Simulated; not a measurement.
# Se2Au2, PBE: a self-consistent calculation at fixed positions

Program: an electronic-structure code (development build), plane waves with its own PAW datasets. The cell is strained, with displaced atoms. It was generated, and needn't be a real material.

## Input

Lengths are in Å, energies in eV and positions fractional. Keys for the starting density, mixing and convergence are left out.

```yaml
crystal:
  lattice:
    - [-0.023754, 3.612042, -0.012847]
    - [4.009227, -1.833112, -0.014218]
    - [1.684358, 0.009894, -5.885585]
  atoms:
    - { symbol: Se, position: [0.147548, 0.339813, 0.25297] }
    - { symbol: Se, position: [0.832963, 0.665426, 0.710859] }
    - { symbol: Au, position: [0.514769, 0.000718, 0.50011] }
    - { symbol: Au, position: [0.007682, 0.994357, 0.008255] }
kpoints:
  mp_grid: { grid: [6, 5, 3], shift: [0.5, 0.5, 0.0] }
magnetization:
  spin_polarized: false
scf:
  occupations: { method: gaussian, width: 0.2499 }
  lower_state_search: "off"
hamiltonian:
  pseudopotentials: { kind: paw }
  xc: pbe
basis:
  ecutwfc: 420
```

## Result

- Free energy: -37236.6132 eV per cell, -9309.1533 eV per atom (its zero depends on the PAW datasets)
- Energy extrapolated to zero smearing: -37236.6073 eV per cell
- Valence electrons: 70
- k-points at the start of the run: 45
- Spin: not polarised

Electrons near each atom are the smooth valence density's integral over a sphere (radii in Å: Se 1.40, Au 1.40). The spheres may overlap, only waves up to 11 Å⁻¹ are summed, and the values aren't ionic charges.

| Atom | Electrons |
|---|---|
| Se 1 | 15.28 |
| Se 2 | 15.23 |
| Au 3 | 18.09 |
| Au 4 | 17.92 |

Long-wave Fourier components of the smooth valence density, as the integral over the cell of the density times exp(-iG·r), in electrons:

| h k l | d, Å | Re | Im |
|---|---|---|---|
| 0 0 1 | 5.877 | -3.69 | -1.27 |
| 0 1 0 | 3.837 | 15.0 | 0.64 |
| 0 1 1 | 3.726 | -18.7 | -2.01 |
| 1 -1 0 | 3.287 | 9.76 | 0.81 |
| 1 0 0 | 3.249 | 12.5 | 1.33 |
| 1 -1 -1 | 3.018 | 2.71 | -0.65 |
| 1 0 1 | 3.007 | 4.05 | -5.67 |
| 0 0 2 | 2.938 | 2.76 | -5.87 |
| 0 1 -1 | 2.866 | 19.1 | -1.49 |
| 1 -1 1 | 2.739 | 38.2 | 0.84 |
| 0 1 2 | 2.731 | 35.8 | 2.26 |
| 1 0 -1 | 2.704 | 36.4 | -1.73 |
| 1 0 2 | 2.329 | -5.40 | -2.13 |
| 1 -1 -2 | 2.325 | -3.04 | 1.43 |

This state isn't known to be the ground state.
